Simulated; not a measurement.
# H15Hf8, a composed functional: a self-consistent calculation at fixed positions

Program: an electronic-structure code (development build), plane waves with its own PAW datasets. The cell is a crystal's, with a point defect. It was generated, and needn't be a real material.

## Input

Lengths are in Å, energies in eV and positions fractional. Keys for the starting density, mixing and convergence are left out.

```yaml
crystal:
  lattice:
    - [1.731382, 5.281506, 2.291571]
    - [3.41238, -3.434776, 4.417019]
    - [3.568905, 3.459968, -4.52176]
  atoms:
    - { symbol: H, position: [0.356161, 0.426151, 0.892454] }
    - { symbol: H, position: [0.402356, 0.417216, 0.371006] }
    - { symbol: H, position: [0.385399, 0.92515, 0.870932] }
    - { symbol: H, position: [0.358257, 0.91897, 0.36702] }
    - { symbol: H, position: [0.873404, 0.186815, 0.864933] }
    - { symbol: H, position: [0.869626, 0.66595, 0.372661] }
    - { symbol: H, position: [0.878413, 0.685136, 0.870182] }
    - { symbol: H, position: [0.104638, 0.299982, 0.134352] }
    - { symbol: H, position: [0.130486, 0.307491, 0.608752] }
    - { symbol: H, position: [0.117204, 0.839887, 0.16186] }
    - { symbol: H, position: [0.125875, 0.830042, 0.634553] }
    - { symbol: H, position: [0.611688, 0.056447, 0.61433] }
    - { symbol: H, position: [0.631804, 0.058662, 0.130083] }
    - { symbol: H, position: [0.62218, 0.564742, 0.618062] }
    - { symbol: H, position: [0.635788, 0.566833, 0.123634] }
    - { symbol: Hf, position: [0.98783, 0.011675, 0.995775] }
    - { symbol: Hf, position: [0.99977, 0.002183, 0.496021] }
    - { symbol: Hf, position: [0.999975, 0.514245, 0.997767] }
    - { symbol: Hf, position: [0.003038, 0.489945, 0.489775] }
    - { symbol: Hf, position: [0.518289, 0.240851, 0.485016] }
    - { symbol: Hf, position: [0.503878, 0.256882, 0.005261] }
    - { symbol: Hf, position: [0.499974, 0.741867, 0.492695] }
    - { symbol: Hf, position: [0.47412, 0.787031, 0.031524] }
kpoints:
  mp_grid: { grid: [3, 3, 3], shift: [0.5, 0.0, 0.0] }
magnetization:
  spin_polarized: false
scf:
  occupations: { method: fermi_dirac, width: 0.1368 }
  lower_state_search: "off"
hamiltonian:
  pseudopotentials: { kind: paw }
  xc:
    exchange: { pbe: { weight: 1.0, kappa: 0.504, mu: 0.169 } }
    correlation: lda
total_charge: -2
basis:
  ecutwfc: 420
```

## Result

- Free energy: -126021.7357 eV per cell, -5479.2059 eV per atom (its zero depends on the PAW datasets)
- Energy extrapolated to zero smearing: -126021.5063 eV per cell
- Valence electrons: 225
- k-points at the start of the run: 14
- Spin: not polarised

Electrons near each atom are the smooth valence density's integral over a sphere (radii in Å: H 0.66, Hf 1.40). The spheres may overlap, only waves up to 11 Å⁻¹ are summed, and the values aren't ionic charges.

| Atom | Electrons |
|---|---|
| H 1 | 0.74 |
| H 2 | 0.77 |
| H 3 | 0.75 |
| H 4 | 0.78 |
| H 5 | 0.76 |
| H 6 | 0.75 |
| H 7 | 0.74 |
| H 8 | 0.76 |
| H 9 | 0.75 |
| H 10 | 0.78 |
| H 11 | 0.74 |
| H 12 | 0.75 |
| H 13 | 0.79 |
| H 14 | 0.74 |
| H 15 | 0.75 |
| Hf 16 | 24.23 |
| Hf 17 | 24.24 |
| Hf 18 | 24.19 |
| Hf 19 | 24.16 |
| Hf 20 | 24.21 |
| Hf 21 | 24.20 |
| Hf 22 | 24.23 |
| Hf 23 | 24.29 |

Long-wave Fourier components of the smooth valence density, as its integral over the cell times exp(-iG·r), in electrons:

| h k l | d, Å | Re | Im |
|---|---|---|---|
| 0 1 0 | 5.819 | 4.48 | -1.36 |
| 0 0 1 | 5.600 | 0.02 | -9.33 |
| 1 0 0 | 5.592 | -0.10 | 0.38 |
| 0 1 -1 | 5.477 | 1.33 | 0.16 |
| 1 0 1 | 4.960 | 0.07 | 4.41 |
| 1 -1 1 | 4.491 | -4.02 | 0.32 |
| 1 1 0 | 4.303 | 1.74 | 0.47 |
| 1 -1 0 | 3.807 | -9.42 | 1.04 |
| 1 1 -1 | 3.513 | 0.51 | 1.97 |
| 1 0 -1 | 3.389 | 1.45 | -8.77 |
| 0 1 1 | 3.343 | 5.75 | 0.69 |
| 1 1 1 | 3.320 | -4.01 | 4.37 |
| 0 2 -1 | 3.264 | -0.53 | 0.42 |
| 1 -1 2 | 3.263 | -0.48 | 2.33 |

This state isn't known to be the ground state.
